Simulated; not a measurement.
# Rh6Li6O12, PBE: a self-consistent calculation at fixed positions

Program: an electronic-structure code (development build), plane waves with its own PAW datasets. The cell is a slab in vacuum. It was generated, and needn't be a real material.

## Input

Lengths are in Å, energies in eV and positions fractional. Keys for the starting density, mixing and convergence are left out.

```yaml
crystal:
  lattice:
    - [3.035819, 0.0, 0.0]
    - [-1.46629, -4.874191, 0.0]
    - [0.0, 0.0, 28.366685]
  atoms:
    - { symbol: Rh, position: [0.963256, 0.007316, 0.009251] }
    - { symbol: Rh, position: [0.532916, 0.130527, 0.107305] }
    - { symbol: Rh, position: [0.101489, 0.246606, 0.191172] }
    - { symbol: Rh, position: [0.712996, 0.370886, 0.286322] }
    - { symbol: Rh, position: [0.297274, 0.476965, 0.378717] }
    - { symbol: Rh, position: [0.840334, 0.594313, 0.473341] }
    - { symbol: Li, position: [0.200287, 0.570099, 0.058525] }
    - { symbol: Li, position: [0.825311, 0.672384, 0.148522] }
    - { symbol: Li, position: [0.391194, 0.808083, 0.241915] }
    - { symbol: Li, position: [0.984444, 0.933075, 0.333161] }
    - { symbol: Li, position: [0.597748, 0.028224, 0.426245] }
    - { symbol: Li, position: [0.150406, 0.179265, 0.515939] }
    - { symbol: O, position: [0.913253, 0.851284, 0.077633] }
    - { symbol: O, position: [0.452801, 0.974893, 0.16954] }
    - { symbol: O, position: [0.03778, 0.09103, 0.266583] }
    - { symbol: O, position: [0.640995, 0.200197, 0.360202] }
    - { symbol: O, position: [0.215963, 0.328921, 0.449985] }
    - { symbol: O, position: [0.818468, 0.442161, 0.542207] }
    - { symbol: O, position: [0.553885, 0.31488, 0.036198] }
    - { symbol: O, position: [0.209555, 0.413875, 0.128283] }
    - { symbol: O, position: [0.754662, 0.540889, 0.218095] }
    - { symbol: O, position: [0.31099, 0.639917, 0.304834] }
    - { symbol: O, position: [0.932276, 0.768235, 0.407416] }
    - { symbol: O, position: [0.486348, 0.873785, 0.492932] }
kpoints:
  mp_grid: { grid: [6, 4, 1], shift: [0.5, 0.5, 0.0] }
magnetization:
  spin_polarized: false
scf:
  occupations: { method: gaussian, width: 0.0106 }
  lower_state_search: "off"
hamiltonian:
  pseudopotentials: { kind: paw }
  xc: pbe
basis:
  ecutwfc: 420
```

## Result

- Free energy: -46446.6265 eV per cell, -1935.2761 eV per atom (its zero depends on the PAW datasets)
- Energy extrapolated to zero smearing: -46446.6257 eV per cell
- Valence electrons: 192
- k-points at the start of the run: 12
- Spin: not polarised

Electrons near each atom are the smooth valence density's integral over a sphere (radii in Å: Rh 1.40, Li 1.40, O 0.95). The spheres may overlap, only waves up to 11 Å⁻¹ are summed, and the values aren't ionic charges.

| Atom | Electrons |
|---|---|
| Rh 1 | 15.90 |
| Rh 2 | 16.48 |
| Rh 3 | 16.43 |
| Rh 4 | 16.44 |
| Rh 5 | 16.23 |
| Rh 6 | 16.36 |
| Li 7 | 3.34 |
| Li 8 | 3.32 |
| Li 9 | 3.36 |
| Li 10 | 3.15 |
| Li 11 | 3.49 |
| Li 12 | 3.10 |
| O 13 | 5.58 |
| O 14 | 5.69 |
| O 15 | 5.62 |
| O 16 | 5.61 |
| O 17 | 5.62 |
| O 18 | 5.37 |
| O 19 | 5.52 |
| O 20 | 5.69 |
| O 21 | 5.60 |
| O 22 | 5.64 |
| O 23 | 5.62 |
| O 24 | 5.54 |

Long-wave Fourier components of the smooth valence density, as its integral over the cell times exp(-iG·r), in electrons:

| h k l | d, Å | Re | Im |
|---|---|---|---|
| 0 0 1 | 28.367 | -8.53 | -108 |
| 0 0 2 | 14.183 | 17.5 | -4.30 |
| 0 0 3 | 9.456 | -9.73 | -29.6 |
| 0 0 4 | 7.092 | 14.2 | -2.09 |
| 0 0 5 | 5.673 | -4.85 | -9.84 |
| 0 1 0 | 4.874 | -12.0 | -27.8 |
| 0 1 1 | 4.804 | 15.7 | -4.39 |
| 0 1 -1 | 4.804 | 63.6 | -26.1 |
| 0 0 6 | 4.728 | 15.0 | 0.85 |
| 0 1 2 | 4.610 | -4.44 | -7.58 |
| 0 1 -2 | 4.610 | 23.1 | 39.5 |
| 0 1 3 | 4.332 | 11.7 | -5.34 |
| 0 1 -3 | 4.332 | -0.07 | 4.32 |
| 0 0 7 | 4.052 | 5.04 | -5.46 |

This state isn't known to be the ground state.
